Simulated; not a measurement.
# Co2Sb2, PBE +U: a self-consistent calculation at fixed positions

Program: an electronic-structure code (development build), plane waves with its own PAW datasets. The cell is a known structure type with other elements put in, at an estimated volume. It was generated, and needn't be a real material.

## Input

Lengths are in Å, energies in eV and positions fractional. Keys for the starting density, mixing and convergence are left out.

```yaml
crystal:
  lattice:
    - [5.53691534, 2.76845767, 2.76845767]
    - [2.76845767, 5.53691534, 2.76845767]
    - [2.76845767, 2.76845767, 5.53691534]
  atoms:
    - { symbol: Co, position: [0.0, 0.0, 0.0], spin: 4.0 }
    - { symbol: Co, position: [0.5, 0.5, 0.5], spin: 4.0 }
    - { symbol: Sb, position: [0.25, 0.25, 0.25] }
    - { symbol: Sb, position: [0.75, 0.75, 0.75] }
kpoints:
  mp_grid: { grid: [5, 5, 5], shift: [0.0, 0.0, 0.0] }
magnetization:
  spin_polarized: true
scf:
  occupations: { method: fermi_dirac }
hamiltonian:
  pseudopotentials: { kind: paw }
  xc: pbe
  hubbard:
    projectors: all-electron-ortho-atomic
    sites: [{ species: Co, l: d, u_eff: 6.81 }]
basis:
  ecutwfc: 420
```

## Result

- Free energy: -23215.0788 eV per cell, -5803.7697 eV per atom (its zero depends on the PAW datasets)
- Energy extrapolated to zero smearing: -23215.0509 eV per cell
- Valence electrons: 64
- k-points at the start of the run: 63 (the crystal's symmetry wasn't imposed)
- Spin: collinear
- Total spin moment of the cell: about 4.0 μB

Electrons near each atom are the smooth valence density's integral over a sphere (radii in Å: Co 1.39, Sb 1.40). The spheres may overlap, only waves up to 11 Å⁻¹ are summed, and the values aren't ionic charges. The spin moments are the program's own, from other spheres that don't overlap.

| Atom | Electrons | Spin moment, μB |
|---|---|---|
| Co 1 | 16.30 | 1.97 |
| Co 2 | 16.30 | 1.97 |
| Sb 3 | 13.05 | -0.04 |
| Sb 4 | 13.05 | -0.04 |

Long-wave Fourier components of the smooth valence density, as the integral over the cell of the density times exp(-iG·r), in electrons:

| h k l | d, Å | Re | Im |
|---|---|---|---|
| 2 2 2 | 3.197 | 7.31 | 0.00 |
| 0 1 1 | 3.197 | 7.34 | 0.00 |
| 1 0 1 | 3.197 | 7.34 | 0.00 |
| 1 1 0 | 3.197 | 7.34 | 0.00 |
| 1 1 2 | 2.768 | 40.6 | 0.00 |
| 1 2 1 | 2.768 | 40.5 | 0.00 |
| 2 1 1 | 2.768 | 40.6 | 0.00 |
| 2 3 3 | 1.958 | 30.3 | 0.00 |
| 3 2 3 | 1.958 | 30.2 | 0.00 |
| 3 3 2 | 1.958 | 30.3 | 0.00 |
| 0 1 -1 | 1.958 | 30.3 | 0.00 |
| 1 0 -1 | 1.958 | 30.4 | 0.00 |
| 1 -1 0 | 1.958 | 30.3 | 0.00 |
| 3 1 2 | 1.669 | 6.94 | 0.00 |

This state isn't known to be the ground state.
